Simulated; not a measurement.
# Ba2Ge2CdGa, PBE: a self-consistent calculation at fixed positions

Program: an electronic-structure code (development build), plane waves with its own PAW datasets. The cell is a crystal's, with a point defect. It was generated, and needn't be a real material.

## Input

Lengths are in Å, energies in eV and positions fractional. Keys for the starting density, mixing and convergence are left out.

```yaml
crystal:
  lattice:
    - [4.551389, 0.023586, -0.028586]
    - [-2.255268, 3.937837, -0.141941]
    - [-0.057173, -0.360808, 9.520108]
  atoms:
    - { symbol: Ba, position: [0.050551, 0.007244, 0.014649] }
    - { symbol: Ba, position: [0.014184, 0.992676, 0.529557] }
    - { symbol: Ge, position: [0.318222, 0.655054, 0.7561] }
    - { symbol: Ge, position: [0.634332, 0.322029, 0.2647] }
    - { symbol: Cd, position: [0.361711, 0.693291, 0.258475] }
    - { symbol: Ga, position: [0.666161, 0.308606, 0.746309] }
kpoints:
  mp_grid: { grid: [5, 5, 2], shift: [0.5, 0.5, 0.0] }
magnetization:
  spin_polarized: false
scf:
  occupations: { method: fermi_dirac, width: 0.0971 }
  lower_state_search: "off"
hamiltonian:
  pseudopotentials: { kind: paw }
  xc: pbe
basis:
  ecutwfc: 420
```

## Result

- Free energy: -32528.9222 eV per cell, -5421.4870 eV per atom (its zero depends on the PAW datasets)
- Energy extrapolated to zero smearing: -32528.8703 eV per cell
- Valence electrons: 81
- k-points at the start of the run: 26
- Spin: not polarised

Electrons near each atom are the smooth valence density's integral over a sphere (radii in Å: Ba 1.40, Ge 1.40, Cd 1.40, Ga 1.40). The spheres may overlap, only waves up to 11 Å⁻¹ are summed, and the values aren't ionic charges.

| Atom | Electrons |
|---|---|
| Ba 1 | 7.40 |
| Ba 2 | 7.41 |
| Ge 3 | 12.90 |
| Ge 4 | 12.97 |
| Cd 5 | 18.92 |
| Ga 6 | 11.99 |

Long-wave Fourier components of the smooth valence density, as its integral over the cell times exp(-iG·r), in electrons:

| h k l | d, Å | Re | Im |
|---|---|---|---|
| 0 0 1 | 9.498 | -1.94 | -5.81 |
| 0 0 2 | 4.749 | -39.4 | 0.95 |
| 1 0 0 | 3.958 | -17.4 | -6.84 |
| 0 1 0 | 3.941 | -10.1 | 4.13 |
| 1 -1 0 | 3.925 | -14.2 | 2.66 |
| 0 1 -1 | 3.744 | -4.25 | -0.46 |
| 1 0 -1 | 3.718 | 3.39 | -9.66 |
| 1 -1 1 | 3.664 | 2.45 | 0.19 |
| 1 -1 -1 | 3.591 | -1.16 | 0.13 |
| 1 0 1 | 3.591 | -1.44 | 5.99 |
| 0 1 1 | 3.544 | 5.41 | 1.01 |
| 0 0 3 | 3.166 | 4.85 | 5.24 |
| 0 1 -2 | 3.155 | 26.0 | -0.07 |
| 1 0 -2 | 3.116 | 30.4 | 6.97 |

This state isn't known to be the ground state.
